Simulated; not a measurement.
# CuF2, a composed functional: a self-consistent calculation at fixed positions

Program: an electronic-structure code (development build), plane waves with its own PAW datasets. The cell is a known structure type with other elements put in, at an estimated volume. It was generated, and needn't be a real material.

## Input

Lengths are in Å, energies in eV and positions fractional. Keys for the starting density, mixing and convergence are left out.

```yaml
crystal:
  lattice:
    - [0.0, 2.535178, 2.535178]
    - [2.535178, 0.0, 2.535178]
    - [2.535178, 2.535178, 0.0]
  atoms:
    - { symbol: Cu, position: [0.0, 0.0, 0.0], spin: 1.0 }
    - { symbol: F, position: [0.25, 0.25, 0.25], spin: 0.0 }
    - { symbol: F, position: [0.75, 0.75, 0.75], spin: 0.0 }
kpoints:
  mp_grid: { grid: [6, 6, 6], shift: [0, 0, 0] }
magnetization:
  spin_polarized: true
scf:
  occupations: { method: fermi_dirac, width: 0.0461 }
hamiltonian:
  pseudopotentials: { kind: paw }
  xc: { exchange: pbe, correlation: pbe, exx: { coeff: 0.189 } }
basis:
  ecutwfc: 420
```

## Result

- Free energy: -8239.5685 eV per cell, -2746.5228 eV per atom (its zero depends on the PAW datasets)
- Energy extrapolated to zero smearing: -8239.5685 eV per cell
- Valence electrons: 33
- k-points at the start of the run: 16
- Spin: collinear
- Total spin moment of the cell: about 1.0 μB

Electrons near each atom are the smooth valence density's integral over a sphere (radii in Å: Cu 1.40, F 0.96). The spheres may overlap, only waves up to 11 Å⁻¹ are summed, and the values aren't ionic charges. The spin moments are the program's own, from other spheres that don't overlap.

| Atom | Electrons | Spin moment, μB |
|---|---|---|
| Cu 1 | 17.97 | 0.87 |
| F 2 | 6.73 | 0.07 |
| F 3 | 6.73 | 0.07 |

Long-wave Fourier components of the smooth valence density, as the integral over the cell of the density times exp(-iG·r), in electrons:

| h k l | d, Å | Re | Im |
|---|---|---|---|
| 0 0 1 | 2.927 | 14.2 | 0.00 |
| 0 1 0 | 2.927 | 14.2 | 0.00 |
| 1 0 0 | 2.927 | 14.2 | 0.00 |
| 1 1 1 | 2.927 | 14.2 | 0.00 |
| 0 1 1 | 2.535 | 3.31 | 0.00 |
| 1 0 1 | 2.535 | 3.31 | 0.00 |
| 1 1 0 | 2.535 | 3.31 | 0.00 |
| 0 1 -1 | 1.793 | 17.3 | 0.00 |
| 1 0 -1 | 1.793 | 17.5 | 0.00 |
| 1 1 2 | 1.793 | 17.3 | 0.00 |
| 1 2 1 | 1.793 | 17.3 | 0.00 |
| 1 -1 0 | 1.793 | 17.5 | 0.00 |
| 2 1 1 | 1.793 | 17.5 | 0.00 |
| 0 1 2 | 1.529 | 8.86 | 0.00 |

This state isn't known to be the ground state.
